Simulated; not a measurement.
# Cu2Si2Sr, PBE +U: a self-consistent calculation at fixed positions

Program: an electronic-structure code (development build), plane waves with its own PAW datasets. The cell is strained, with displaced atoms. It was generated, and needn't be a real material.

## Input

Lengths are in Å, energies in eV and positions fractional. Keys for the starting density, mixing and convergence are left out.

```yaml
crystal:
  lattice:
    - [-0.00209, 4.151806, 0.008729]
    - [4.172711, -0.00209, 0.012862]
    - [2.069998, 2.064467, -4.91194]
  atoms:
    - { symbol: Cu, position: [0.751366, 0.260786, 0.467335], spin: 1, spin_axis: [0.3519, 0.53628, 0.76718] }
    - { symbol: Cu, position: [0.166589, 0.72233, 0.547743], spin: 1, spin_axis: [-0.54621, -0.78557, 0.29075] }
    - { symbol: Si, position: [0.397509, 0.390748, 0.226633] }
    - { symbol: Si, position: [0.583936, 0.592514, 0.773928] }
    - { symbol: Sr, position: [0.938905, 0.962498, 0.045295] }
kpoints:
  mp_grid: { grid: [5, 5, 4], shift: [0.0, 0.5, 0.0] }
magnetization:
  noncollinear: true
  spin_orbit: false
scf:
  occupations: { method: cold, width: 0.154 }
hamiltonian:
  pseudopotentials: { kind: paw }
  xc: pbe
  hubbard:
    projectors: all-electron-ortho-atomic
    sites: [{ species: Cu, l: d, u_eff: 5.54 }]
basis:
  ecutwfc: 420
```

## Result

- Free energy: -18066.1642 eV per cell, -3613.2328 eV per atom (its zero depends on the PAW datasets)
- Energy extrapolated to zero smearing: -18066.1639 eV per cell
- Valence electrons: 56
- k-points at the start of the run: 100
- Spin: spinor wavefunctions, with every site's spin moment under 0.01 μB

Electrons near each atom are the smooth valence density's integral over a sphere (radii in Å: Cu 1.40, Si 1.40, Sr 1.40). The spheres may overlap, only waves up to 11 Å⁻¹ are summed, and the values aren't ionic charges.

| Atom | Electrons |
|---|---|
| Cu 1 | 18.74 |
| Cu 2 | 18.72 |
| Si 3 | 3.61 |
| Si 4 | 3.61 |
| Sr 5 | 8.19 |

Eigenvalues of the Hubbard occupation matrices (spin and orbital together):

- Cu 1 3d: 0.98 0.98 0.98 0.98 0.98 0.98 0.99 0.99 0.99 0.99
- Cu 2 3d: 0.97 0.97 0.98 0.98 0.98 0.98 0.99 0.99 0.99 0.99

Long-wave Fourier components of the smooth valence density, as its integral over the cell times exp(-iG·r), in electrons:

| h k l | d, Å | Re | Im |
|---|---|---|---|
| 0 0 1 | 4.923 | -25.3 | -0.47 |
| 0 1 0 | 3.850 | -1.08 | 1.04 |
| 0 1 1 | 3.833 | -0.89 | -0.45 |
| 1 0 0 | 3.831 | 10.6 | 4.22 |
| 1 0 1 | 3.820 | 3.03 | 0.37 |
| 1 -1 0 | 2.945 | -21.6 | -5.19 |
| 1 1 1 | 2.942 | -21.5 | -5.81 |
| 0 1 -1 | 2.587 | 13.7 | 2.89 |
| 1 0 -1 | 2.580 | -9.40 | -1.70 |
| 0 1 2 | 2.572 | 14.4 | -1.61 |
| 1 0 2 | 2.569 | -1.93 | -1.72 |
| 1 1 0 | 2.533 | 27.0 | 9.75 |
| 1 -1 1 | 2.529 | 30.0 | 3.69 |
| 1 -1 -1 | 2.526 | 27.4 | 7.68 |

This state isn't known to be the ground state.
